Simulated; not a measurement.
# In2Na2RbBr2, a composed functional: a self-consistent calculation at fixed positions

Program: an electronic-structure code (development build), plane waves with its own PAW datasets. The cell is a stack of two films. It was generated, and needn't be a real material.

## Input

Lengths are in Å, energies in eV and positions fractional. Keys for the starting density, mixing and convergence are left out.

```yaml
crystal:
  lattice:
    - [5.271329, -0.062582, 0.062249]
    - [2.689862, -4.486413, 0.076829]
    - [0.103194, -0.087489, 8.43728]
  atoms:
    - { symbol: In, position: [0.484821, 0.78293, 0.432742] }
    - { symbol: In, position: [0.499588, 0.768769, 0.059606] }
    - { symbol: Na, position: [0.816815, 0.122069, 0.189354] }
    - { symbol: Na, position: [0.157846, 0.43533, 0.31552] }
    - { symbol: Rb, position: [0.305819, 0.790987, 0.74684] }
    - { symbol: Br, position: [0.655606, 0.119738, 0.867747] }
    - { symbol: Br, position: [0.973542, 0.459683, 0.616738] }
kpoints:
  mp_grid: { grid: [4, 4, 2], shift: [0.5, 0.5, 0.0] }
magnetization:
  spin_polarized: false
scf:
  occupations: { method: fermi_dirac }
  lower_state_search: "off"
hamiltonian:
  pseudopotentials: { kind: paw }
  xc: { exchange: { pbe: 0.87, rpw86: 0.13 }, correlation: pbesol }
total_charge: 1
basis:
  ecutwfc: 420
```

## Result

- Free energy: -23081.6410 eV per cell, -3297.3773 eV per atom (its zero depends on the PAW datasets)
- Energy extrapolated to zero smearing: -23081.6071 eV per cell
- Valence electrons: 66
- k-points at the start of the run: 16
- Spin: not polarised

Electrons near each atom are the smooth valence density's integral over a sphere (radii in Å: In 1.40, Na 1.40, Rb 1.40, Br 1.40). The spheres may overlap, only waves up to 11 Å⁻¹ are summed, and the values aren't ionic charges.

| Atom | Electrons |
|---|---|
| In 1 | 11.39 |
| In 2 | 11.35 |
| Na 3 | 8.28 |
| Na 4 | 8.31 |
| Rb 5 | 7.57 |
| Br 6 | 6.08 |
| Br 7 | 6.10 |

Long-wave Fourier components of the smooth valence density, as its integral over the cell times exp(-iG·r), in electrons:

| h k l | d, Å | Re | Im |
|---|---|---|---|
| 0 0 1 | 8.434 | -0.60 | -8.05 |
| 1 1 0 | 4.583 | -0.09 | -13.4 |
| 1 0 0 | 4.489 | -12.4 | -1.39 |
| 0 1 0 | 4.454 | 2.09 | 12.5 |
| 0 0 2 | 4.217 | -2.91 | 0.76 |
| 1 1 1 | 4.080 | 8.56 | 6.16 |
| 1 0 1 | 3.979 | -3.11 | 7.63 |
| 1 1 -1 | 3.975 | 7.95 | 0.91 |
| 0 1 1 | 3.971 | 6.36 | -0.68 |
| 1 0 -1 | 3.946 | -7.71 | 7.77 |
| 0 1 -1 | 3.906 | 11.7 | -2.74 |
| 1 1 2 | 3.152 | -10.8 | -18.4 |
| 0 1 2 | 3.093 | 0.58 | 9.52 |
| 1 0 2 | 3.089 | -6.34 | -1.66 |

This state isn't known to be the ground state.
